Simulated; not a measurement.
# Yb4Ge4Ir4, PBE: a self-consistent calculation at fixed positions

Program: an electronic-structure code (development build), plane waves with its own PAW datasets. The cell matches entry 1535250 of the Crystallography Open Database, at 1.004 times its volume per atom.

## Input

Lengths are in Å, energies in eV and positions fractional. Keys for the starting density, mixing and convergence are left out.

```yaml
crystal:
  lattice:
    - [6.720437, 0.0, 0.0]
    - [0.0, 4.22149, 0.0]
    - [0.0, 0.0, 7.58236]
  atoms:
    - { symbol: Yb, position: [0.99007, 0.25, 0.68997] }
    - { symbol: Yb, position: [0.50993, 0.75, 0.18997] }
    - { symbol: Yb, position: [0.49007, 0.25, 0.81003] }
    - { symbol: Yb, position: [0.00993, 0.75, 0.31003] }
    - { symbol: Ge, position: [0.2106, 0.25, 0.1148] }
    - { symbol: Ge, position: [0.2894, 0.75, 0.6148] }
    - { symbol: Ge, position: [0.7106, 0.25, 0.3852] }
    - { symbol: Ge, position: [0.7894, 0.75, 0.8852] }
    - { symbol: Ir, position: [0.33885, 0.25, 0.43805] }
    - { symbol: Ir, position: [0.16115, 0.75, 0.93805] }
    - { symbol: Ir, position: [0.83885, 0.25, 0.06195] }
    - { symbol: Ir, position: [0.66115, 0.75, 0.56195] }
kpoints:
  mp_grid: { grid: [3, 4, 3], shift: [0.0, 0.5, 0.0] }
magnetization:
  spin_polarized: false
scf:
  occupations: { method: fermi_dirac }
  lower_state_search: "off"
hamiltonian:
  pseudopotentials: { kind: paw }
  xc: pbe
basis:
  ecutwfc: 420
```

## Result

- Free energy: -120110.2013 eV per cell, -10009.1834 eV per atom (its zero depends on the PAW datasets)
- Energy extrapolated to zero smearing: -120109.8902 eV per cell
- Valence electrons: 220
- k-points at the start of the run: 8
- Spin: not polarised

Electrons near each atom are the smooth valence density's integral over a sphere (radii in Å: Yb 1.40, Ge 1.40, Ir 1.40). The spheres may overlap, only waves up to 11 Å⁻¹ are summed, and the values aren't ionic charges.

| Atom | Electrons |
|---|---|
| Yb 1 | 22.14 |
| Yb 2 | 22.14 |
| Yb 3 | 22.14 |
| Yb 4 | 22.14 |
| Ge 5 | 13.34 |
| Ge 6 | 13.34 |
| Ge 7 | 13.34 |
| Ge 8 | 13.34 |
| Ir 9 | 16.14 |
| Ir 10 | 16.14 |
| Ir 11 | 16.14 |
| Ir 12 | 16.14 |

Long-wave Fourier components of the smooth valence density, as its integral over the cell times exp(-iG·r), in electrons:

| h k l | d, Å | Re | Im |
|---|---|---|---|
| 1 0 1 | 5.029 | 6.01 | 0.00 |
| 1 0 -1 | 5.029 | 6.01 | 0.00 |
| 0 0 2 | 3.791 | -14.1 | 0.00 |
| 0 1 1 | 3.688 | 21.6 | 0.00 |
| 0 1 -1 | 3.688 | -21.6 | 0.00 |
| 2 0 0 | 3.360 | 13.7 | 0.00 |
| 1 0 2 | 3.302 | -10.3 | 0.00 |
| 1 0 -2 | 3.302 | 10.3 | 0.00 |
| 1 1 1 | 3.233 | 2.74 | 0.00 |
| 1 1 -1 | 3.233 | 2.74 | 0.00 |
| 1 -1 1 | 3.233 | -2.74 | 0.00 |
| 1 -1 -1 | 3.233 | -2.74 | 0.00 |
| 2 0 1 | 3.072 | -6.15 | 0.00 |
| 2 0 -1 | 3.072 | 6.15 | 0.00 |

This state isn't known to be the ground state.
